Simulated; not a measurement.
# Nb2S2C, r2SCAN with spin-orbit coupling: a self-consistent calculation at fixed positions

Program: an electronic-structure code (development build), plane waves with its own PAW datasets. The cell is strained, with displaced atoms. It was generated, and needn't be a real material.

## Input

Lengths are in Å, energies in eV and positions fractional. Keys for the starting density, mixing and convergence are left out.

```yaml
crystal:
  lattice:
    - [1.651442, 2.860939, 0.033347]
    - [-1.538723, 2.79586, -0.012769]
    - [0.081988, -1.854797, 8.486436]
  atoms:
    - { symbol: Nb, position: [0.353369, 0.418062, 0.123785], spin: 1, spin_axis: [0.00944, -0.21351, 0.9769] }
    - { symbol: Nb, position: [0.628901, 0.617748, 0.875538], spin: 1, spin_axis: [0.00944, -0.21351, 0.9769] }
    - { symbol: S, position: [0.23764, 0.228256, 0.68868] }
    - { symbol: S, position: [0.770496, 0.756972, 0.314781] }
    - { symbol: C, position: [0.008764, 0.984478, 0.985504] }
kpoints:
  mp_grid: { grid: [6, 7, 2], shift: [0.5, 0.0, 0.0] }
magnetization:
  noncollinear: true
  spin_orbit: true
scf:
  occupations: { method: fermi_dirac, width: 0.0318 }
hamiltonian:
  pseudopotentials: { kind: paw_fr }
  xc: r2scan
basis:
  ecutwfc: 500
```

## Result

- Free energy: -11183.2280 eV per cell, -2236.6456 eV per atom (its zero depends on the PAW datasets)
- Energy extrapolated to zero smearing: -11183.2257 eV per cell
- Valence electrons: 42
- k-points at the start of the run: 84
- Spin: spinor wavefunctions, with every site's spin moment under 0.01 μB

Electrons near each atom are the smooth valence density's integral over a sphere (radii in Å: Nb 1.40, S 1.32, C 1.06). The spheres may overlap, only waves up to 11 Å⁻¹ are summed, and the values aren't ionic charges.

| Atom | Electrons |
|---|---|
| Nb 1 | 11.84 |
| Nb 2 | 12.06 |
| S 3 | 5.50 |
| S 4 | 5.46 |
| C 5 | 4.31 |

Long-wave Fourier components of the smooth valence density, as the integral over the cell of the density times exp(-iG·r), in electrons:

| h k l | d, Å | Re | Im |
|---|---|---|---|
| 0 0 1 | 8.491 | 16.3 | 0.43 |
| 0 0 2 | 4.245 | -2.26 | 0.69 |
| 0 0 3 | 2.830 | -2.25 | 0.43 |
| 1 0 0 | 2.817 | -5.42 | -0.59 |
| 1 1 -1 | 2.807 | -4.90 | 0.38 |
| 1 1 0 | 2.763 | -1.26 | -0.08 |
| 1 0 -1 | 2.742 | -1.19 | -0.19 |
| 0 1 0 | 2.708 | -7.14 | 1.34 |
| 0 1 -1 | 2.681 | -3.88 | 0.02 |
| 1 0 1 | 2.610 | -5.75 | -0.71 |
| 1 1 -2 | 2.577 | -5.90 | 0.53 |
| 0 1 1 | 2.490 | -5.42 | 1.68 |
| 1 1 1 | 2.478 | 11.8 | -0.19 |
| 1 0 -2 | 2.442 | 11.7 | -0.03 |

This state isn't known to be the ground state.
